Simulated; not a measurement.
# Re4Si4, PBE: a self-consistent calculation at fixed positions

Program: an electronic-structure code (development build), plane waves with its own PAW datasets. The cell is strained, with displaced atoms. It was generated, and needn't be a real material.

## Input

Lengths are in Å, energies in eV and positions fractional. Keys for the starting density, mixing and convergence are left out.

```yaml
crystal:
  lattice:
    - [4.676917, -0.127138, -0.024244]
    - [-0.127138, 4.667538, 0.053814]
    - [-0.024244, 0.053814, 4.78992]
  atoms:
    - { symbol: Re, position: [0.149666, 0.141175, 0.13617] }
    - { symbol: Re, position: [0.341251, 0.857143, 0.605603] }
    - { symbol: Re, position: [0.650594, 0.377998, 0.82011] }
    - { symbol: Re, position: [0.828841, 0.605546, 0.367583] }
    - { symbol: Si, position: [0.882131, 0.818778, 0.819562] }
    - { symbol: Si, position: [0.659665, 0.178717, 0.400978] }
    - { symbol: Si, position: [0.402183, 0.691083, 0.119027] }
    - { symbol: Si, position: [0.160131, 0.329737, 0.653502] }
kpoints:
  mp_grid: { grid: [4, 4, 4], shift: [0.5, 0.5, 0.5] }
magnetization:
  spin_polarized: false
scf:
  occupations: { method: fermi_dirac, width: 0.0908 }
  lower_state_search: "off"
hamiltonian:
  pseudopotentials: { kind: paw }
  xc: pbe
basis:
  ecutwfc: 420
```

## Result

- Free energy: -46013.8217 eV per cell, -5751.7277 eV per atom (its zero depends on the PAW datasets)
- Energy extrapolated to zero smearing: -46013.7536 eV per cell
- Valence electrons: 76
- k-points at the start of the run: 32
- Spin: not polarised

Electrons near each atom are the smooth valence density's integral over a sphere (radii in Å: Re 1.40, Si 1.40). The spheres may overlap, only waves up to 11 Å⁻¹ are summed, and the values aren't ionic charges.

| Atom | Electrons |
|---|---|
| Re 1 | 13.96 |
| Re 2 | 14.28 |
| Re 3 | 14.39 |
| Re 4 | 14.40 |
| Si 5 | 4.33 |
| Si 6 | 4.83 |
| Si 7 | 4.12 |
| Si 8 | 4.33 |

Long-wave Fourier components of the smooth valence density, as the integral over the cell of the density times exp(-iG·r), in electrons:

| h k l | d, Å | Re | Im |
|---|---|---|---|
| 0 0 1 | 4.789 | -5.04 | 1.46 |
| 1 0 0 | 4.672 | -0.94 | 0.76 |
| 0 1 0 | 4.662 | -2.94 | -0.70 |
| 1 -1 0 | 3.393 | 0.54 | -18.0 |
| 0 1 1 | 3.378 | 1.30 | -15.2 |
| 1 0 -1 | 3.360 | 3.44 | 10.9 |
| 1 0 1 | 3.329 | 0.74 | -14.0 |
| 0 1 -1 | 3.304 | 0.99 | -11.9 |
| 1 1 0 | 3.214 | 1.29 | -20.7 |
| 1 -1 -1 | 2.799 | 8.74 | 13.0 |
| 1 -1 1 | 2.739 | 11.8 | -8.06 |
| 1 1 1 | 2.680 | 2.34 | 14.4 |
| 1 1 -1 | 2.658 | 7.39 | -10.8 |
| 0 0 2 | 2.394 | -4.09 | -1.26 |

This state isn't known to be the ground state.
